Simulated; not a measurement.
# Gd2Ru4Si2C2, a composed functional: a self-consistent calculation at fixed positions

Program: an electronic-structure code (development build), plane waves with its own PAW datasets. The cell is strained, with displaced atoms. It was generated, and needn't be a real material.

## Input

Lengths are in Å, energies in eV and positions fractional. Keys for the starting density, mixing and convergence are left out.

```yaml
crystal:
  lattice:
    - [3.803358, -0.07166, -0.045886]
    - [2.00523, -5.77044, -0.100117]
    - [0.085745, -0.099799, -6.737221]
  atoms:
    - { symbol: Gd, position: [0.055293, 0.896938, 0.747155] }
    - { symbol: Gd, position: [0.961194, 0.097488, 0.246517] }
    - { symbol: Ru, position: [0.658721, 0.67275, 0.445276] }
    - { symbol: Ru, position: [0.333083, 0.333054, 0.943694] }
    - { symbol: Ru, position: [0.337344, 0.32947, 0.554997] }
    - { symbol: Ru, position: [0.662788, 0.669466, 0.061607] }
    - { symbol: Si, position: [0.769166, 0.459338, 0.748859] }
    - { symbol: Si, position: [0.23685, 0.539826, 0.251375] }
    - { symbol: C, position: [0.503062, 0.99656, 0.996877] }
    - { symbol: C, position: [0.497488, 0.001642, 0.494051] }
kpoints:
  mp_grid: { grid: [5, 3, 3], shift: [0.5, 0.0, 0.0] }
magnetization:
  spin_polarized: false
scf:
  occupations: { method: fermi_dirac, width: 0.0127 }
  lower_state_search: "off"
hamiltonian:
  pseudopotentials: { kind: paw }
  xc: { exchange: b88, correlation: lyp }
basis:
  ecutwfc: 420
```

## Result

- Free energy: -44049.6668 eV per cell, -4404.9667 eV per atom (its zero depends on the PAW datasets)
- Energy extrapolated to zero smearing: -44049.6640 eV per cell
- Valence electrons: 116
- k-points at the start of the run: 23
- Spin: not polarised

Electrons near each atom are the smooth valence density's integral over a sphere (radii in Å: Gd 1.40, Ru 1.40, Si 1.40, C 1.06). The spheres may overlap, only waves up to 11 Å⁻¹ are summed, and the values aren't ionic charges.

| Atom | Electrons |
|---|---|
| Gd 1 | 15.95 |
| Gd 2 | 15.96 |
| Ru 3 | 15.69 |
| Ru 4 | 15.63 |
| Ru 5 | 15.66 |
| Ru 6 | 15.68 |
| Si 7 | 4.14 |
| Si 8 | 4.18 |
| C 9 | 3.95 |
| C 10 | 3.97 |

Long-wave Fourier components of the smooth valence density, as the integral over the cell of the density times exp(-iG·r), in electrons:

| h k l | d, Å | Re | Im |
|---|---|---|---|
| 0 0 1 | 6.734 | -0.25 | -0.49 |
| 0 1 0 | 5.730 | -0.77 | 0.65 |
| 0 1 1 | 4.425 | 0.21 | -0.62 |
| 0 1 -1 | 4.306 | -0.69 | -0.07 |
| 1 1 0 | 3.647 | -4.47 | -0.94 |
| 1 0 0 | 3.569 | -5.41 | -1.50 |
| 0 0 2 | 3.367 | 11.4 | -1.17 |
| 1 1 1 | 3.251 | -17.1 | 0.32 |
| 1 0 1 | 3.172 | 16.5 | 0.18 |
| 1 1 -1 | 3.165 | 17.0 | -0.36 |
| 1 0 -1 | 3.135 | -15.2 | 0.04 |
| 0 1 2 | 2.938 | -23.4 | -0.69 |
| 0 1 -2 | 2.869 | -24.0 | -0.34 |
| 0 2 0 | 2.865 | -7.50 | 0.57 |

This state isn't known to be the ground state. Spin polarisation was switched off, and a magnetic state may lie much lower.
